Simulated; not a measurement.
# Cu2FeGeSe4, PBE: a self-consistent calculation at fixed positions

Program: an electronic-structure code (development build), plane waves with its own PAW datasets. The cell is a known structure type with other elements put in, at an estimated volume. It was generated, and needn't be a real material.

## Input

Lengths are in Å, energies in eV and positions fractional. Keys for the starting density, mixing and convergence are left out.

```yaml
crystal:
  lattice:
    - [0.0, 5.55401, 0.0]
    - [5.55401, 0.0, 0.0]
    - [2.777005, 2.777005, -5.481]
  atoms:
    - { symbol: Cu, position: [0.75, 0.25, 0.5] }
    - { symbol: Cu, position: [0.25, 0.75, 0.5] }
    - { symbol: Fe, position: [0.0, 0.0, 0.0] }
    - { symbol: Ge, position: [0.5, 0.5, 0.0] }
    - { symbol: Se, position: [0.1345, 0.1345, 0.249] }
    - { symbol: Se, position: [0.8655, 0.3835, 0.751] }
    - { symbol: Se, position: [0.6165, 0.6165, 0.249] }
    - { symbol: Se, position: [0.3835, 0.8655, 0.751] }
kpoints:
  mp_grid: { grid: [4, 4, 4], shift: [0.0, 0.0, 0.0] }
magnetization:
  spin_polarized: false
scf:
  occupations: { method: fermi_dirac, width: 0.0108 }
  lower_state_search: "off"
hamiltonian:
  pseudopotentials: { kind: paw }
  xc: pbe
basis:
  ecutwfc: 420
```

## Result

- Free energy: -43902.2433 eV per cell, -5487.7804 eV per atom (its zero depends on the PAW datasets)
- Energy extrapolated to zero smearing: -43902.2418 eV per cell
- Valence electrons: 132
- k-points at the start of the run: 13
- Spin: not polarised

Electrons near each atom are the smooth valence density's integral over a sphere (radii in Å: Cu 1.40, Fe 1.40, Ge 1.40, Se 1.40). The spheres may overlap, only waves up to 11 Å⁻¹ are summed, and the values aren't ionic charges.

| Atom | Electrons |
|---|---|
| Cu 1 | 18.64 |
| Cu 2 | 18.64 |
| Fe 3 | 15.48 |
| Ge 4 | 13.24 |
| Se 5 | 15.17 |
| Se 6 | 15.17 |
| Se 7 | 15.17 |
| Se 8 | 15.17 |

Long-wave Fourier components of the smooth valence density, as its integral over the cell times exp(-iG·r), in electrons:

| h k l | d, Å | Re | Im |
|---|---|---|---|
| 0 0 1 | 5.481 | -7.92 | 0.00 |
| 0 1 0 | 4.954 | -0.06 | 0.00 |
| 0 1 1 | 4.954 | -0.06 | 0.00 |
| 1 0 0 | 4.954 | -0.06 | 0.00 |
| 1 0 1 | 4.954 | -0.06 | 0.00 |
| 1 1 1 | 3.927 | -8.22 | 0.00 |
| 1 -1 0 | 3.927 | -8.22 | 0.00 |
| 1 1 0 | 3.192 | 51.6 | -45.0 |
| 1 1 2 | 3.192 | 51.6 | 45.0 |
| 1 -1 1 | 3.192 | 51.6 | -45.0 |
| 1 -1 -1 | 3.192 | 51.6 | 45.0 |
| 0 1 2 | 3.053 | 3.63 | 0.00 |
| 0 1 -1 | 3.053 | 3.63 | 0.00 |
| 1 0 2 | 3.053 | 3.63 | 0.00 |

This state isn't known to be the ground state.
